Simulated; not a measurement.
# Cl6Cu4Rb2, BLYP: a self-consistent calculation at fixed positions

Program: an electronic-structure code (development build), plane waves with its own PAW datasets. The cell is a known structure type with other elements put in, at an estimated volume. It was generated, and needn't be a real material.

## Input

Lengths are in Å, energies in eV and positions fractional. Keys for the starting density, mixing and convergence are left out.

```yaml
crystal:
  lattice:
    - [4.737083, 5.930089, 0.0]
    - [4.737083, -5.930089, 0.0]
    - [0.0, 0.0, -5.600639]
  atoms:
    - { symbol: Cl, position: [0.616, 0.82, 0.75] }
    - { symbol: Cl, position: [0.384, 0.18, 0.25] }
    - { symbol: Cl, position: [0.82, 0.616, 0.25] }
    - { symbol: Cl, position: [0.18, 0.384, 0.75] }
    - { symbol: Cu, position: [0.836, 0.836, 0.0] }
    - { symbol: Cu, position: [0.164, 0.164, 0.5] }
    - { symbol: Cu, position: [0.164, 0.164, 0.0] }
    - { symbol: Cu, position: [0.836, 0.836, 0.5] }
    - { symbol: Rb, position: [0.683, 0.317, 0.75] }
    - { symbol: Rb, position: [0.317, 0.683, 0.25] }
    - { symbol: Cl, position: [0.12, 0.88, 0.75] }
    - { symbol: Cl, position: [0.88, 0.12, 0.25] }
kpoints:
  mp_grid: { grid: [3, 3, 3], shift: [0.0, 0.0, 0.5] }
magnetization:
  spin_polarized: false
scf:
  occupations: { method: fermi_dirac }
  lower_state_search: "off"
hamiltonian:
  pseudopotentials: { kind: paw }
  xc: blyp
basis:
  ecutwfc: 420
```

## Result

- Free energy: -39614.7970 eV per cell, -3301.2331 eV per atom (its zero depends on the PAW datasets)
- Energy extrapolated to zero smearing: -39614.7969 eV per cell
- Valence electrons: 136
- k-points at the start of the run: 8
- Spin: not polarised

Electrons near each atom are the smooth valence density's integral over a sphere (radii in Å: Cl 1.28, Cu 1.40, Rb 1.40). The spheres may overlap, only waves up to 11 Å⁻¹ are summed, and the values aren't ionic charges.

| Atom | Electrons |
|---|---|
| Cl 1 | 6.36 |
| Cl 2 | 6.36 |
| Cl 3 | 6.36 |
| Cl 4 | 6.36 |
| Cu 5 | 18.74 |
| Cu 6 | 18.74 |
| Cu 7 | 18.74 |
| Cu 8 | 18.74 |
| Rb 9 | 7.42 |
| Rb 10 | 7.42 |
| Cl 11 | 6.25 |
| Cl 12 | 6.25 |

Long-wave Fourier components of the smooth valence density, as the integral over the cell of the density times exp(-iG·r), in electrons:

| h k l | d, Å | Re | Im |
|---|---|---|---|
| 0 1 0 | 7.402 | 36.0 | 0.00 |
| 1 0 0 | 7.402 | 36.0 | 0.00 |
| 1 -1 0 | 5.930 | 68.3 | 0.00 |
| 1 1 0 | 4.737 | -28.4 | 0.00 |
| 0 1 1 | 4.466 | 1.32 | 0.00 |
| 0 1 -1 | 4.466 | -1.32 | 0.00 |
| 1 0 1 | 4.466 | -1.32 | 0.00 |
| 1 0 -1 | 4.466 | 1.32 | 0.00 |
| 1 -1 1 | 4.072 | -0.61 | 0.00 |
| 1 -1 -1 | 4.072 | 0.61 | 0.00 |
| 0 2 0 | 3.701 | -40.9 | 0.00 |
| 2 0 0 | 3.701 | -40.9 | 0.00 |
| 1 -2 0 | 3.648 | 37.6 | 0.00 |
| 2 -1 0 | 3.648 | 37.6 | 0.00 |

This state isn't known to be the ground state.
